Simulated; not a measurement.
# VRh2Sn, a composed functional: a self-consistent calculation at fixed positions

Program: an electronic-structure code (development build), plane waves with its own PAW datasets. The cell is disordered. It was generated, and needn't be a real material.

## Input

Lengths are in Å, energies in eV and positions fractional. Keys for the starting density, mixing and convergence are left out.

```yaml
crystal:
  lattice:
    - [3.89013, 0.385088, 0.60483]
    - [0.856177, 4.463603, 0.368093]
    - [-0.210698, -0.537191, 3.527983]
  atoms:
    - { symbol: V, position: [0.992121, 0.746635, 0.830885] }
    - { symbol: Rh, position: [0.481273, 0.685813, 0.27365] }
    - { symbol: Rh, position: [0.579383, 0.268824, 0.702733] }
    - { symbol: Sn, position: [0.065049, 0.247324, 0.13176] }
kpoints:
  mp_grid: { grid: [5, 4, 5], shift: [0.0, 0.5, 0.5] }
magnetization:
  spin_polarized: false
scf:
  occupations: { method: fermi_dirac }
  lower_state_search: "off"
hamiltonian:
  pseudopotentials: { kind: paw }
  xc:
    exchange: { pbe: { weight: 1.0, kappa: 0.678, mu: 0.2079 } }
    correlation: { pbe: { weight: 1.0, beta: 0.0674 } }
basis:
  ecutwfc: 420
```

## Result

- Free energy: -21701.2479 eV per cell, -5425.3120 eV per atom (its zero depends on the PAW datasets)
- Energy extrapolated to zero smearing: -21701.1649 eV per cell
- Valence electrons: 61
- k-points at the start of the run: 50
- Spin: not polarised

Electrons near each atom are the smooth valence density's integral over a sphere (radii in Å: V 1.40, Rh 1.40, Sn 1.40). The spheres may overlap, only waves up to 11 Å⁻¹ are summed, and the values aren't ionic charges.

| Atom | Electrons |
|---|---|
| V 1 | 12.42 |
| Rh 2 | 16.55 |
| Rh 3 | 16.64 |
| Sn 4 | 12.80 |

Long-wave Fourier components of the smooth valence density, as its integral over the cell times exp(-iG·r), in electrons:

| h k l | d, Å | Re | Im |
|---|---|---|---|
| 0 1 0 | 4.336 | -6.91 | -1.19 |
| 1 0 0 | 3.761 | -5.04 | 1.17 |
| 0 0 1 | 3.544 | 5.54 | 0.90 |
| 1 1 0 | 3.389 | 8.62 | 0.12 |
| 0 1 -1 | 2.899 | -5.53 | -2.42 |
| 1 0 1 | 2.728 | 4.23 | 0.03 |
| 0 1 1 | 2.611 | 6.62 | 2.61 |
| 1 -1 0 | 2.495 | 2.19 | -0.67 |
| 1 1 1 | 2.465 | -29.3 | 0.28 |
| 1 0 -1 | 2.453 | 18.4 | -5.54 |
| 1 1 -1 | 2.434 | 20.7 | -3.68 |
| 1 2 0 | 2.183 | -1.47 | 2.52 |
| 1 -1 1 | 2.179 | 25.4 | -4.89 |
| 0 2 0 | 2.168 | -24.4 | -4.11 |

This state isn't known to be the ground state.
